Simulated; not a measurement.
# Rb2Cl6V2Br, PBEsol: a self-consistent calculation at fixed positions

Program: an electronic-structure code (development build), plane waves with its own PAW datasets. The cell is a crystal's, with a point defect. It was generated, and needn't be a real material.

## Input

Lengths are in Å, energies in eV and positions fractional. Keys for the starting density, mixing and convergence are left out.

```yaml
crystal:
  lattice:
    - [7.600657, 0.024683, -0.063956]
    - [-3.778952, 6.264028, -0.027451]
    - [-0.054286, -0.058247, 6.144441]
  atoms:
    - { symbol: Rb, position: [0.329719, 0.666019, 0.756009] }
    - { symbol: Rb, position: [0.666722, 0.340852, 0.269382] }
    - { symbol: Cl, position: [0.156995, 0.314362, 0.267134] }
    - { symbol: Cl, position: [0.845048, 0.167264, 0.76144] }
    - { symbol: Cl, position: [0.67842, 0.835453, 0.251988] }
    - { symbol: Cl, position: [0.827096, 0.675078, 0.753842] }
    - { symbol: Cl, position: [0.175219, 0.844608, 0.256241] }
    - { symbol: Cl, position: [0.326833, 0.164944, 0.744942] }
    - { symbol: V, position: [0.99373, 0.995544, 0.996838] }
    - { symbol: V, position: [0.000283, 0.998101, 0.508933] }
    - { symbol: Br, position: [0.398922, 0.761915, 0.263152] }
  symmetry: { detect: false, time_reversal: true }
kpoints:
  mp_grid: { grid: [3, 3, 3], shift: [0.5, 0.0, 0.0] }
magnetization:
  spin_polarized: true
scf:
  occupations: { method: fermi_dirac }
  lower_state_search: "off"
hamiltonian:
  pseudopotentials: { kind: paw }
  xc: pbesol
basis:
  ecutwfc: 420
```

## Result

- Free energy: -21313.0967 eV per cell, -1937.5542 eV per atom (its zero depends on the PAW datasets)
- Energy extrapolated to zero smearing: -21313.0283 eV per cell
- Valence electrons: 93
- k-points at the start of the run: 14
- Spin: collinear
- Total spin moment of the cell: about -0.2 μB

Electrons near each atom are the smooth valence density's integral over a sphere (radii in Å: Rb 1.40, Cl 1.28, V 1.40, Br 1.40). The spheres may overlap, only waves up to 11 Å⁻¹ are summed, and the values aren't ionic charges. The spin moments are the program's own, from other spheres that don't overlap.

| Atom | Electrons | Spin moment, μB |
|---|---|---|
| Rb 1 | 7.45 | 0.00 |
| Rb 2 | 7.42 | 0.00 |
| Cl 3 | 6.24 | 0.00 |
| Cl 4 | 6.20 | 0.00 |
| Cl 5 | 6.66 | -0.01 |
| Cl 6 | 6.22 | 0.00 |
| Cl 7 | 6.45 | -0.01 |
| Cl 8 | 6.19 | 0.00 |
| V 9 | 11.92 | -2.48 |
| V 10 | 11.92 | 2.40 |
| Br 11 | 7.03 | -0.01 |

Long-wave Fourier components of the smooth valence density, as its integral over the cell times exp(-iG·r), in electrons:

| h k l | d, Å | Re | Im |
|---|---|---|---|
| 1 0 0 | 6.519 | 18.4 | -3.09 |
| 1 -1 0 | 6.482 | 20.1 | 4.19 |
| 0 1 0 | 6.275 | 23.3 | 5.68 |
| 0 0 1 | 6.143 | -1.61 | -4.43 |
| 1 0 -1 | 4.527 | 1.42 | -3.53 |
| 1 -1 -1 | 4.470 | -1.04 | -2.82 |
| 1 -1 1 | 4.448 | 1.16 | 4.51 |
| 0 1 -1 | 4.432 | -2.20 | 0.81 |
| 1 0 1 | 4.417 | -0.27 | 5.42 |
| 0 1 1 | 4.349 | 2.92 | 0.84 |
| 2 -1 0 | 3.800 | 24.8 | 1.67 |
| 1 1 0 | 3.675 | 22.3 | -4.05 |
| 1 -2 0 | 3.655 | 22.9 | 2.75 |
| 2 0 0 | 3.260 | 1.74 | 4.14 |

This state isn't known to be the ground state.
